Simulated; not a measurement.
# EuPd3B, PBE: a self-consistent calculation at fixed positions

Program: an electronic-structure code (development build), plane waves with its own PAW datasets. The cell is disordered. It was generated, and needn't be a real material.

## Input

Lengths are in Å, energies in eV and positions fractional. Keys for the starting density, mixing and convergence are left out.

```yaml
crystal:
  lattice:
    - [4.108288, 0.548415, -0.645924]
    - [0.221487, 4.424679, -0.439316]
    - [0.022885, -0.291802, 4.216563]
  atoms:
    - { symbol: Eu, position: [0.800487, 0.399491, 0.849689] }
    - { symbol: Pd, position: [0.858426, 0.946127, 0.23987] }
    - { symbol: Pd, position: [0.352013, 0.948185, 0.818347] }
    - { symbol: Pd, position: [0.406934, 0.502815, 0.295851] }
    - { symbol: B, position: [0.018397, 0.363786, 0.388181] }
kpoints:
  mp_grid: { grid: [5, 4, 4], shift: [0.0, 0.5, 0.0] }
magnetization:
  spin_polarized: false
scf:
  occupations: { method: fermi_dirac }
  lower_state_search: "off"
hamiltonian:
  pseudopotentials: { kind: paw }
  xc: pbe
basis:
  ecutwfc: 420
```

## Result

- Free energy: -29833.8740 eV per cell, -5966.7748 eV per atom (its zero depends on the PAW datasets)
- Energy extrapolated to zero smearing: -29833.5002 eV per cell
- Valence electrons: 74
- k-points at the start of the run: 40
- Spin: not polarised

Electrons near each atom are the smooth valence density's integral over a sphere (radii in Å: Eu 1.40, Pd 1.40, B 1.15). The spheres may overlap, only waves up to 11 Å⁻¹ are summed, and the values aren't ionic charges.

| Atom | Electrons |
|---|---|
| Eu 1 | 15.30 |
| Pd 2 | 17.55 |
| Pd 3 | 17.34 |
| Pd 4 | 17.65 |
| B 5 | 3.10 |

Long-wave Fourier components of the smooth valence density, as its integral over the cell times exp(-iG·r), in electrons:

| h k l | d, Å | Re | Im |
|---|---|---|---|
| 0 1 0 | 4.324 | 1.46 | 0.68 |
| 0 0 1 | 4.133 | 8.41 | -6.22 |
| 1 0 0 | 4.081 | -5.52 | 3.15 |
| 1 1 0 | 3.261 | 12.8 | -4.40 |
| 0 1 -1 | 3.223 | 0.20 | -5.54 |
| 1 0 -1 | 3.112 | -2.85 | 7.02 |
| 1 1 -1 | 2.869 | -34.0 | 3.12 |
| 0 1 1 | 2.797 | 8.76 | 3.50 |
| 1 -1 0 | 2.742 | 1.25 | 1.45 |
| 1 0 1 | 2.732 | 4.65 | 1.04 |
| 1 1 1 | 2.333 | 25.0 | -18.9 |
| 1 -1 1 | 2.287 | 10.1 | -31.7 |
| 1 -1 -1 | 2.282 | -25.4 | 19.4 |
| 0 2 0 | 2.162 | 23.2 | 16.8 |

This state isn't known to be the ground state.
